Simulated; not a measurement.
# O6V2Co2, PBE: a self-consistent calculation at fixed positions

Program: an electronic-structure code (development build), plane waves with its own PAW datasets. The cell is a known structure type with other elements put in, at an estimated volume, with no exact symmetry. It was generated, and needn't be a real material.

## Input

Lengths are in Å, energies in eV and positions fractional. Keys for the starting density, mixing and convergence are left out.

```yaml
crystal:
  lattice:
    - [2.53801143, 1.1375784, 4.09709381]
    - [2.35527538, 4.81410098, 0.0]
    - [7.31229159, -1.1375784, -4.09709381]
  atoms:
    - { symbol: O, position: [0.16315, 0.2248, 0.19145] }
    - { symbol: O, position: [0.66315, 0.2248, 0.69145] }
    - { symbol: V, position: [0.03035, 0.9368, 0.17835] }
    - { symbol: V, position: [0.53035, 0.9368, 0.67835] }
    - { symbol: O, position: [0.287, 0.7636, 0.7242] }
    - { symbol: O, position: [0.787, 0.7636, 0.2242] }
    - { symbol: O, position: [0.24035, 0.7679, 0.03305] }
    - { symbol: O, position: [0.74035, 0.7679, 0.53305] }
    - { symbol: Co, position: [0.2913, 0.429, 0.9301] }
    - { symbol: Co, position: [0.7913, 0.429, 0.4301] }
kpoints:
  mp_grid: { grid: [4, 4, 3], shift: [0.0, 0.5, 0.5] }
magnetization:
  spin_polarized: true
scf:
  occupations: { method: fermi_dirac }
hamiltonian:
  pseudopotentials: { kind: paw }
  xc: pbe
basis:
  ecutwfc: 420
```

## Result

- Free energy: -19472.8917 eV per cell, -1947.2892 eV per atom (its zero depends on the PAW datasets)
- Energy extrapolated to zero smearing: -19472.8141 eV per cell
- Valence electrons: 96
- k-points at the start of the run: 24
- Spin: collinear
- Total spin moment of the cell: about 4.0 μB

Electrons near each atom are the smooth valence density's integral over a sphere (radii in Å: O 0.95, V 1.40, Co 1.39). The spheres may overlap, only waves up to 11 Å⁻¹ are summed, and the values aren't ionic charges. The spin moments are the program's own, from other spheres that don't overlap.

| Atom | Electrons | Spin moment, μB |
|---|---|---|
| O 1 | 5.45 | 0.12 |
| O 2 | 5.45 | 0.12 |
| V 3 | 12.88 | -0.50 |
| V 4 | 12.88 | -0.50 |
| O 5 | 5.55 | 0.13 |
| O 6 | 5.55 | 0.13 |
| O 7 | 5.56 | 0.14 |
| O 8 | 5.56 | 0.14 |
| Co 9 | 15.74 | 2.30 |
| Co 10 | 15.74 | 2.30 |

Long-wave Fourier components of the smooth valence density, as the integral over the cell of the density times exp(-iG·r), in electrons:

| h k l | d, Å | Re | Im |
|---|---|---|---|
| 0 1 0 | 4.639 | -3.46 | 6.33 |
| 1 0 -1 | 4.097 | -2.82 | -10.1 |
| 0 0 2 | 4.058 | -2.29 | -8.41 |
| 1 1 1 | 4.057 | -2.01 | 20.1 |
| 1 0 1 | 3.717 | 12.0 | -63.2 |
| 0 1 2 | 3.598 | -11.7 | -38.3 |
| 1 1 -1 | 3.583 | 19.6 | 26.6 |
| 1 -1 -1 | 2.730 | 29.5 | 30.7 |
| 0 1 -2 | 2.700 | -36.1 | 24.5 |
| 1 2 1 | 2.653 | 31.2 | -1.17 |
| 2 1 0 | 2.474 | 25.3 | -13.2 |
| 1 1 3 | 2.461 | -22.2 | -8.78 |
| 1 0 -3 | 2.438 | -32.3 | -7.03 |
| 1 -1 1 | 2.377 | 1.60 | -4.96 |

This state isn't known to be the ground state.
